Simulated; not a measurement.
# N2CaC, r2SCAN: a self-consistent calculation at fixed positions

Program: an electronic-structure code (development build), plane waves with its own PAW datasets. The cell is a known structure type with other elements put in, at an estimated volume, with no exact symmetry. It was generated, and needn't be a real material.

## Input

Lengths are in Å, energies in eV and positions fractional. Keys for the starting density, mixing and convergence are left out.

```yaml
crystal:
  lattice:
    - [1.33012035, -3.75746226, 0.00033363]
    - [-0.06103657, 2.10466965, -3.25947618]
    - [4.09323414, 3.65436776, 0.04047974]
  atoms:
    - { symbol: "N", position: [0.433982, 0.58223, 0.27161] }
    - { symbol: "N", position: [0.583779, 0.425767, 0.73281] }
    - { symbol: Ca, position: [0.987736, 0.98886, 0.006268] }
    - { symbol: C, position: [0.492306, 0.493111, 0.494288] }
kpoints:
  mp_grid: { grid: [5, 6, 4], shift: [0.0, 0.0, 0.5] }
magnetization:
  spin_polarized: false
scf:
  occupations: { method: fermi_dirac }
  lower_state_search: "off"
hamiltonian:
  pseudopotentials: { kind: paw }
  xc: r2scan
basis:
  ecutwfc: 500
```

## Result

- Free energy: -2845.9709 eV per cell, -711.4927 eV per atom (its zero depends on the PAW datasets)
- Energy extrapolated to zero smearing: -2845.9709 eV per cell
- Valence electrons: 24
- k-points at the start of the run: 60
- Spin: not polarised

Electrons near each atom are the smooth valence density's integral over a sphere (radii in Å: N 1.02, Ca 1.40, C 1.06). The spheres may overlap, only waves up to 11 Å⁻¹ are summed, and the values aren't ionic charges.

| Atom | Electrons |
|---|---|
| N 1 | 5.61 |
| N 2 | 5.43 |
| Ca 3 | 8.31 |
| C 4 | 5.83 |

Long-wave Fourier components of the smooth valence density, as the integral over the cell of the density times exp(-iG·r), in electrons:

| h k l | d, Å | Re | Im |
|---|---|---|---|
| 0 0 1 | 4.989 | 3.50 | -0.34 |
| 1 -1 -1 | 3.336 | -3.11 | 0.48 |
| 1 0 0 | 3.304 | -3.14 | 0.72 |
| 0 1 0 | 3.264 | -3.04 | 0.50 |
| 1 0 -1 | 3.141 | 12.1 | 0.51 |
| 1 -1 0 | 3.116 | 12.2 | -0.06 |
| 0 1 1 | 2.999 | 11.8 | 0.19 |
| 0 1 -1 | 2.525 | 4.33 | 0.53 |
| 1 -1 -2 | 2.523 | 4.34 | 0.28 |
| 0 0 2 | 2.495 | 0.62 | -0.08 |
| 1 0 1 | 2.483 | 4.38 | 0.48 |
| 1 0 -2 | 2.285 | 6.81 | 0.65 |
| 1 -1 1 | 2.256 | 6.69 | -0.42 |
| 0 1 2 | 2.188 | 6.41 | -0.44 |

This state isn't known to be the ground state.
